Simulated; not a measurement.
# Nb2Ti2O8, r2SCAN: a self-consistent calculation at fixed positions

Program: an electronic-structure code (development build), plane waves with its own PAW datasets. The cell is a known structure type with other elements put in, at an estimated volume. It was generated, and needn't be a real material.

## Input

Lengths are in Å, energies in eV and positions fractional. Keys for the starting density, mixing and convergence are left out.

```yaml
crystal:
  lattice:
    - [4.71034607, 0.0, 0.0]
    - [0.0, 5.74362317, 0.0]
    - [-0.05312284, 0.0, 4.94876094]
  atoms:
    - { symbol: Nb, position: [0.0, 0.18258, 0.25] }
    - { symbol: Nb, position: [0.0, 0.81742, 0.75] }
    - { symbol: Ti, position: [0.5, 0.684, 0.25] }
    - { symbol: Ti, position: [0.5, 0.316, 0.75] }
    - { symbol: O, position: [0.2169, 0.1051, 0.9363] }
    - { symbol: O, position: [0.7831, 0.1051, 0.5637] }
    - { symbol: O, position: [0.7831, 0.8949, 0.0637] }
    - { symbol: O, position: [0.2169, 0.8949, 0.4363] }
    - { symbol: O, position: [0.2565, 0.3777, 0.3996] }
    - { symbol: O, position: [0.7435, 0.3777, 0.1004] }
    - { symbol: O, position: [0.7435, 0.6223, 0.6004] }
    - { symbol: O, position: [0.2565, 0.6223, 0.8996] }
kpoints:
  mp_grid: { grid: [4, 3, 4], shift: [0.0, 0.5, 0.5] }
magnetization:
  spin_polarized: false
scf:
  occupations: { method: fermi_dirac }
  lower_state_search: "off"
hamiltonian:
  pseudopotentials: { kind: paw }
  xc: r2scan
basis:
  ecutwfc: 500
```

## Result

- Free energy: -18698.6749 eV per cell, -1558.2229 eV per atom (its zero depends on the PAW datasets)
- Energy extrapolated to zero smearing: -18698.5238 eV per cell
- Valence electrons: 98
- k-points at the start of the run: 16
- Spin: not polarised

Electrons near each atom are the smooth valence density's integral over a sphere (radii in Å: Nb 1.40, Ti 1.40, O 0.95). The spheres may overlap, only waves up to 11 Å⁻¹ are summed, and the values aren't ionic charges.

| Atom | Electrons |
|---|---|
| Nb 1 | 12.65 |
| Nb 2 | 12.65 |
| Ti 3 | 11.02 |
| Ti 4 | 11.02 |
| O 5 | 5.84 |
| O 6 | 5.84 |
| O 7 | 5.84 |
| O 8 | 5.84 |
| O 9 | 5.85 |
| O 10 | 5.85 |
| O 11 | 5.85 |
| O 12 | 5.85 |

Long-wave Fourier components of the smooth valence density, as the integral over the cell of the density times exp(-iG·r), in electrons:

| h k l | d, Å | Re | Im |
|---|---|---|---|
| 0 1 0 | 5.744 | 2.07 | 0.00 |
| 1 0 0 | 4.710 | 3.83 | 0.00 |
| 0 1 1 | 3.749 | -3.05 | 0.00 |
| 0 1 -1 | 3.749 | 3.05 | 0.00 |
| 1 1 0 | 3.642 | 16.9 | 0.00 |
| 1 -1 0 | 3.642 | 16.9 | 0.00 |
| 1 1 -1 | 2.945 | 23.7 | 0.00 |
| 1 -1 -1 | 2.945 | -23.7 | 0.00 |
| 1 1 1 | 2.922 | -23.2 | 0.00 |
| 1 -1 1 | 2.922 | 23.2 | 0.00 |
| 0 2 0 | 2.872 | -12.9 | 0.00 |
| 0 2 1 | 2.484 | -1.86 | 0.00 |
| 0 2 -1 | 2.484 | 1.86 | 0.00 |
| 0 0 2 | 2.474 | -7.09 | 0.00 |

This state isn't known to be the ground state.
